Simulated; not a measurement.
# O6NiMoSr2, BLYP: a self-consistent calculation at fixed positions

Program: an electronic-structure code (development build), plane waves with its own PAW datasets. The cell is strained, with displaced atoms. It was generated, and needn't be a real material.

## Input

Lengths are in Å, energies in eV and positions fractional. Keys for the starting density, mixing and convergence are left out.

```yaml
crystal:
  lattice:
    - [0.05889, 5.421537, 0.002619]
    - [5.594947, 0.05889, 0.029468]
    - [2.805955, 2.738351, -3.955435]
  atoms:
    - { symbol: O, position: [0.220689, 0.223794, 0.545017] }
    - { symbol: O, position: [0.739123, 0.777587, 0.483287] }
    - { symbol: Ni, position: [0.491153, 0.528683, 0.015538] }
    - { symbol: Mo, position: [0.017382, 0.017062, 0.975281] }
    - { symbol: Sr, position: [0.768723, 0.235752, 0.518117] }
    - { symbol: Sr, position: [0.288086, 0.769313, 0.490593] }
    - { symbol: O, position: [0.24116, 0.284905, 0.978474] }
    - { symbol: O, position: [0.243649, 0.78056, 0.044313] }
    - { symbol: O, position: [0.753421, 0.747316, 0.988515] }
    - { symbol: O, position: [0.71509, 0.236284, 0.994881] }
kpoints:
  mp_grid: { grid: [4, 4, 5], shift: [0.5, 0.0, 0.0] }
magnetization:
  spin_polarized: false
scf:
  occupations: { method: fermi_dirac, width: 0.1257 }
  lower_state_search: "off"
hamiltonian:
  pseudopotentials: { kind: paw }
  xc: blyp
basis:
  ecutwfc: 420
```

## Result

- Free energy: -21353.1020 eV per cell, -2135.3102 eV per atom (its zero depends on the PAW datasets)
- Energy extrapolated to zero smearing: -21352.9967 eV per cell
- Valence electrons: 88
- k-points at the start of the run: 40
- Spin: not polarised

Electrons near each atom are the smooth valence density's integral over a sphere (radii in Å: O 0.95, Ni 1.38, Mo 1.40, Sr 1.40). The spheres may overlap, only waves up to 11 Å⁻¹ are summed, and the values aren't ionic charges.

| Atom | Electrons |
|---|---|
| O 1 | 5.90 |
| O 2 | 5.71 |
| Ni 3 | 18.20 |
| Mo 4 | 14.07 |
| Sr 5 | 8.09 |
| Sr 6 | 8.12 |
| O 7 | 5.71 |
| O 8 | 5.82 |
| O 9 | 5.76 |
| O 10 | 5.71 |

Long-wave Fourier components of the smooth valence density, as its integral over the cell times exp(-iG·r), in electrons:

| h k l | d, Å | Re | Im |
|---|---|---|---|
| 0 1 0 | 4.596 | -1.64 | 1.77 |
| 0 1 1 | 4.551 | -2.62 | 3.99 |
| 1 0 0 | 4.479 | -6.15 | -1.69 |
| 1 0 1 | 4.476 | -6.11 | 1.29 |
| 0 0 1 | 3.971 | 22.4 | 1.05 |
| 1 1 1 | 3.935 | 21.6 | -1.47 |
| 1 -1 0 | 3.852 | 22.0 | 6.08 |
| 1 1 0 | 2.806 | 19.5 | -4.43 |
| 0 2 1 | 2.797 | 19.6 | -4.93 |
| 1 1 2 | 2.784 | 17.7 | -7.37 |
| 1 -1 1 | 2.774 | 19.4 | 2.26 |
| 1 -1 -1 | 2.756 | 19.4 | -2.23 |
| 2 0 1 | 2.710 | 19.2 | -4.19 |
| 0 1 -1 | 2.403 | -11.5 | -0.60 |

This state isn't known to be the ground state.
